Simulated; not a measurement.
# Yb2Si2O7, PBE: a self-consistent calculation at fixed positions

Program: an electronic-structure code (development build), plane waves with its own PAW datasets. The cell is a slab in vacuum. It was generated, and needn't be a real material.

## Input

Lengths are in Å, energies in eV and positions fractional. Keys for the starting density, mixing and convergence are left out.

```yaml
crystal:
  lattice:
    - [5.568746, 0.0, 0.0]
    - [-1.604477, -5.383898, 0.0]
    - [0.0, 0.0, 20.60739385]
  atoms:
    - { symbol: Yb, position: [0.832197, 0.417616, 0.58302978], spin: 1.0 }
    - { symbol: Yb, position: [0.439456, 0.790205, 0.58752669], spin: 1.0 }
    - { symbol: Si, position: [0.296398, 0.266897, 0.49588429], spin: 0.0 }
    - { symbol: Si, position: [0.841818, 0.827243, 0.44929064], spin: 0.0 }
    - { symbol: O, position: [0.065509, 0.033934, 0.47390006], spin: 0.0 }
    - { symbol: O, position: [0.409493, 0.410102, 0.42508625], spin: 0.0 }
    - { symbol: O, position: [0.712816, 0.690157, 0.5249921], spin: 0.0 }
    - { symbol: O, position: [0.199469, 0.475737, 0.53077554], spin: 0.0 }
    - { symbol: O, position: [0.638554, 0.928418, 0.41502628], spin: 0.0 }
    - { symbol: O, position: [0.9318, 0.647299, 0.41247331], spin: 0.0 }
    - { symbol: O, position: [0.518362, 0.16308, 0.53219088], spin: 0.0 }
kpoints:
  mp_grid: { grid: [4, 4, 1], shift: [0.0, 0.0, 0.0] }
magnetization:
  spin_polarized: true
scf:
  occupations: { method: fermi_dirac, width: 0.0473 }
hamiltonian:
  pseudopotentials: { kind: paw }
  xc: pbe
efield:
  axis: 3
  dipole_correction: true
basis:
  ecutwfc: 420
```

## Result

- Free energy: -32834.2210 eV per cell, -2984.9292 eV per atom (its zero depends on the PAW datasets)
- Energy extrapolated to zero smearing: -32834.1806 eV per cell
- Valence electrons: 98
- k-points at the start of the run: 10
- Spin: collinear
- Total spin moment of the cell: about 2.9 μB

Electrons near each atom are the smooth valence density's integral over a sphere (radii in Å: Yb 1.40, Si 1.40, O 0.95). The spheres may overlap, only waves up to 11 Å⁻¹ are summed, and the values aren't ionic charges. The spin moments are the program's own, from other spheres that don't overlap.

| Atom | Electrons | Spin moment, μB |
|---|---|---|
| Yb 1 | 22.19 | 0.19 |
| Yb 2 | 22.16 | 0.17 |
| Si 3 | 6.89 | 0.00 |
| Si 4 | 8.24 | 0.00 |
| O 5 | 6.03 | 0.06 |
| O 6 | 5.45 | 0.69 |
| O 7 | 5.76 | 0.03 |
| O 8 | 5.86 | 0.01 |
| O 9 | 5.57 | 0.55 |
| O 10 | 5.71 | 0.42 |
| O 11 | 5.79 | 0.01 |

Long-wave Fourier components of the smooth valence density, as its integral over the cell times exp(-iG·r), in electrons:

| h k l | d, Å | Re | Im |
|---|---|---|---|
| 0 0 1 | 20.607 | -87.3 | 16.1 |
| 0 0 2 | 10.304 | 59.2 | -27.0 |
| 0 0 3 | 6.869 | -23.0 | 30.1 |
| 0 1 0 | 5.384 | -14.3 | 11.9 |
| 1 0 0 | 5.337 | -11.5 | 12.2 |
| 0 1 1 | 5.209 | 9.90 | -16.4 |
| 0 1 -1 | 5.209 | 14.7 | -2.62 |
| 1 0 1 | 5.166 | 7.12 | -16.0 |
| 1 0 -1 | 5.166 | 12.5 | -4.38 |
| 0 0 4 | 5.152 | -10.3 | -25.6 |
| 0 1 2 | 4.772 | -3.13 | 15.4 |
| 0 1 -2 | 4.772 | -10.9 | -8.74 |
| 1 0 2 | 4.739 | -0.35 | 14.7 |
| 1 0 -2 | 4.739 | -9.96 | -4.95 |

This state isn't known to be the ground state.
